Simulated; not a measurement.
# F6PtMn, PBE with spin-orbit coupling: a self-consistent calculation at fixed positions

Program: an electronic-structure code (development build), plane waves with its own PAW datasets. The cell is strained, with displaced atoms. It was generated, and needn't be a real material.

## Input

Lengths are in Å, energies in eV and positions fractional. Keys for the starting density, mixing and convergence are left out.

```yaml
crystal:
  lattice:
    - [5.247021, -0.020881, 0.054336]
    - [-2.641594, 4.588649, -0.139583]
    - [0.062691, -3.1731, 5.004861]
  atoms:
    - { symbol: F, position: [0.264918, 0.886586, 0.768412] }
    - { symbol: F, position: [0.910764, 0.135844, 0.746764] }
    - { symbol: F, position: [0.652358, 0.486968, 0.759447] }
    - { symbol: F, position: [0.743571, 0.11935, 0.264787] }
    - { symbol: F, position: [0.157992, 0.905581, 0.215006] }
    - { symbol: F, position: [0.342631, 0.468242, 0.229126] }
    - { symbol: Pt, position: [0.981818, 0.964493, 0.986897] }
    - { symbol: Mn, position: [0.457957, 0.953537, 0.487665], spin: 4.5, spin_axis: [0.01058, -0.53543, 0.84452] }
kpoints:
  mp_grid: { grid: [4, 5, 4], shift: [0.5, 0.0, 0.0] }
magnetization:
  noncollinear: true
  spin_orbit: true
scf:
  occupations: { method: fermi_dirac }
hamiltonian:
  pseudopotentials: { kind: paw_fr }
  xc: pbe
basis:
  ecutwfc: 420
```

## Result

- Free energy: -21303.7448 eV per cell, -2662.9681 eV per atom (its zero depends on the PAW datasets)
- Energy extrapolated to zero smearing: -21303.7385 eV per cell
- Valence electrons: 75
- k-points at the start of the run: 80
- Spin: spinor wavefunctions
- Total spin moment of the cell: about (-3.7, -3.1, 1.2) μB

Electrons near each atom are the smooth valence density's integral over a sphere (radii in Å: F 0.96, Pt 1.40, Mn 1.40). The spheres may overlap, only waves up to 11 Å⁻¹ are summed, and the values aren't ionic charges. The spin moments are the program's own, under a smooth weight round each atom that overlaps its neighbours', so an atom can show some of a neighbour's spin and they needn't add up to the total.

| Atom | Electrons | Spin moment (x, y, z), μB |
|---|---|---|
| F 1 | 6.69 | -0.16, -0.13, 0.05 |
| F 2 | 6.62 | -0.07, -0.06, 0.02 |
| F 3 | 6.76 | -0.13, -0.10, 0.04 |
| F 4 | 6.64 | -0.12, -0.09, 0.03 |
| F 5 | 6.75 | -0.12, -0.09, 0.03 |
| F 6 | 6.71 | -0.17, -0.14, 0.06 |
| Pt 7 | 17.19 | -0.15, -0.10, 0.05 |
| Mn 8 | 14.11 | -3.02, -2.58, 0.96 |

Long-wave Fourier components of the smooth valence density, as its integral over the cell times exp(-iG·r), in electrons:

| h k l | d, Å | Re | Im |
|---|---|---|---|
| 0 0 1 | 4.925 | 4.43 | 0.40 |
| 0 1 -1 | 4.431 | 2.56 | 1.83 |
| 1 0 0 | 4.329 | 2.66 | -3.54 |
| 1 -1 0 | 4.311 | 0.88 | -1.99 |
| 1 -1 1 | 3.959 | 31.0 | -2.02 |
| 1 0 -1 | 3.877 | 30.0 | -1.70 |
| 0 1 0 | 3.806 | 29.2 | 2.98 |
| 0 1 -2 | 2.945 | 14.6 | 4.64 |
| 1 0 1 | 2.855 | 13.8 | 4.12 |
| 1 -1 -1 | 2.814 | 14.9 | -4.58 |
| 1 -2 1 | 2.645 | 2.13 | -4.17 |
| 1 1 -1 | 2.628 | 2.91 | 4.58 |
| 2 -1 0 | 2.623 | 8.90 | 4.10 |
| 1 -1 2 | 2.530 | -0.26 | -2.32 |

This state isn't known to be the ground state.
